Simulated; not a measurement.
# CuI, a composed functional: a self-consistent calculation at fixed positions

Program: an electronic-structure code (development build), plane waves with its own PAW datasets. The cell is a known structure type with other elements put in, then strained and with its atoms displaced. It was generated, and needn't be a real material.

## Input

Lengths are in Å, energies in eV and positions fractional. Keys for the starting density, mixing and convergence are left out.

```yaml
crystal:
  lattice:
    - [3.869834, -0.013704, -0.013403]
    - [-0.013704, 3.864175, 0.006587]
    - [-0.013403, 0.006587, 3.888087]
  atoms:
    - { symbol: Cu, position: [0.908904, 0.031122, 0.986515], spin: 1.0 }
    - { symbol: I, position: [0.50063, 0.44053, 0.508875] }
kpoints:
  mp_grid: { grid: [3, 3, 3], shift: [0, 0, 0] }
magnetization:
  spin_polarized: true
scf:
  occupations: { method: fermi_dirac }
hamiltonian:
  pseudopotentials: { kind: paw }
  xc:
    exchange: pbe
    correlation: pbe
    exx: [{ coeff: 0.276, omega: 0.827 }, { coeff: 0.098 }]
basis:
  ecutwfc: 420
```

## Result

The hybrid ran on the mesh above. Its free energy and density were then corrected to a 5×5×5 mesh, by adding the change that a PBE run showed between the two meshes.

- Free energy: -14140.7998 eV per cell, -7070.3999 eV per atom (its zero depends on the PAW datasets)
- Valence electrons: 36
- k-points at the start of the run: 14
- Spin: collinear, with every site's spin moment under 0.01 μB

Electrons near each atom are the smooth valence density's integral over a sphere (radii in Å: Cu 1.40, I 1.40). The spheres may overlap, only waves up to 11 Å⁻¹ are summed, and the values aren't ionic charges.

| Atom | Electrons |
|---|---|
| Cu 1 | 17.94 |
| I 2 | 15.06 |

Long-wave Fourier components of the smooth valence density, as its integral over the cell times exp(-iG·r), in electrons:

| h k l | d, Å | Re | Im |
|---|---|---|---|
| 0 0 1 | 3.888 | 3.72 | 2.06 |
| 1 0 0 | 3.870 | 1.21 | 8.77 |
| 0 1 0 | 3.864 | 4.32 | -7.62 |
| 1 0 -1 | 2.752 | 21.7 | 7.09 |
| 0 1 1 | 2.745 | 22.8 | 1.33 |
| 1 -1 0 | 2.744 | 18.7 | 6.37 |
| 0 1 -1 | 2.736 | 21.9 | -0.06 |
| 1 0 1 | 2.733 | 20.3 | 8.04 |
| 1 1 0 | 2.725 | 21.6 | 8.48 |
| 1 -1 -1 | 2.250 | 2.66 | 10.3 |
| 1 -1 1 | 2.234 | 1.49 | 12.6 |
| 1 1 -1 | 2.234 | 5.26 | 0.55 |
| 1 1 1 | 2.229 | 4.18 | 3.30 |
| 0 0 2 | 1.944 | 17.3 | 1.23 |

This state isn't known to be the ground state.
